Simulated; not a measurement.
# PdHgCl6Cs2, PBE: a self-consistent calculation at fixed positions

Program: an electronic-structure code (development build), plane waves with its own PAW datasets. The cell is strained, with displaced atoms. It was generated, and needn't be a real material.

## Input

Lengths are in Å, energies in eV and positions fractional. Keys for the starting density, mixing and convergence are left out.

```yaml
crystal:
  lattice:
    - [0.084155, 7.587081, -0.043655]
    - [7.404536, 0.084155, -0.053445]
    - [3.783444, 3.867555, -5.498306]
  atoms:
    - { symbol: Pd, position: [0.00056, 0.029253, 0.975301] }
    - { symbol: Hg, position: [0.507569, 0.481678, 0.989737] }
    - { symbol: Cl, position: [0.282264, 0.266723, 0.434253] }
    - { symbol: Cl, position: [0.704069, 0.667734, 0.61545] }
    - { symbol: Cs, position: [0.75552, 0.305354, 0.504992] }
    - { symbol: Cs, position: [0.225397, 0.744085, 0.520979] }
    - { symbol: Cl, position: [0.228309, 0.233989, 0.97933] }
    - { symbol: Cl, position: [0.265607, 0.804575, 0.996553] }
    - { symbol: Cl, position: [0.730399, 0.800665, 0.035933] }
    - { symbol: Cl, position: [0.813313, 0.257007, 0.968342] }
kpoints:
  mp_grid: { grid: [3, 3, 4], shift: [0.5, 0.0, 0.5] }
magnetization:
  spin_polarized: false
scf:
  occupations: { method: fermi_dirac }
  lower_state_search: "off"
hamiltonian:
  pseudopotentials: { kind: paw }
  xc: pbe
basis:
  ecutwfc: 420
```

## Result

- Free energy: -38615.0540 eV per cell, -3861.5054 eV per atom (its zero depends on the PAW datasets)
- Energy extrapolated to zero smearing: -38615.0531 eV per cell
- Valence electrons: 98
- k-points at the start of the run: 18
- Spin: not polarised

Electrons near each atom are the smooth valence density's integral over a sphere (radii in Å: Pd 1.40, Hg 1.40, Cl 1.28, Cs 1.40). The spheres may overlap, only waves up to 11 Å⁻¹ are summed, and the values aren't ionic charges.

| Atom | Electrons |
|---|---|
| Pd 1 | 17.32 |
| Hg 2 | 18.85 |
| Cl 3 | 6.20 |
| Cl 4 | 6.55 |
| Cs 5 | 6.69 |
| Cs 6 | 6.69 |
| Cl 7 | 6.23 |
| Cl 8 | 6.17 |
| Cl 9 | 6.20 |
| Cl 10 | 6.33 |

Long-wave Fourier components of the smooth valence density, as its integral over the cell times exp(-iG·r), in electrons:

| h k l | d, Å | Re | Im |
|---|---|---|---|
| 1 0 1 | 6.259 | -3.17 | 2.64 |
| 1 0 0 | 6.193 | -1.36 | 0.22 |
| 0 1 1 | 6.164 | 4.87 | -5.03 |
| 0 1 0 | 6.083 | -3.49 | -5.86 |
| 0 0 1 | 5.449 | 33.1 | 6.68 |
| 1 1 1 | 5.358 | 31.9 | 1.45 |
| 1 -1 0 | 5.240 | 30.9 | -1.12 |
| 1 1 2 | 3.856 | 29.7 | 1.36 |
| 2 0 1 | 3.793 | 28.4 | 2.74 |
| 1 1 0 | 3.786 | 27.8 | -8.30 |
| 1 -1 -1 | 3.781 | 27.6 | 3.49 |
| 1 -1 1 | 3.773 | 28.6 | 7.66 |
| 0 2 1 | 3.701 | 27.5 | 4.81 |
| 1 0 2 | 3.291 | 6.99 | 1.01 |

This state isn't known to be the ground state.
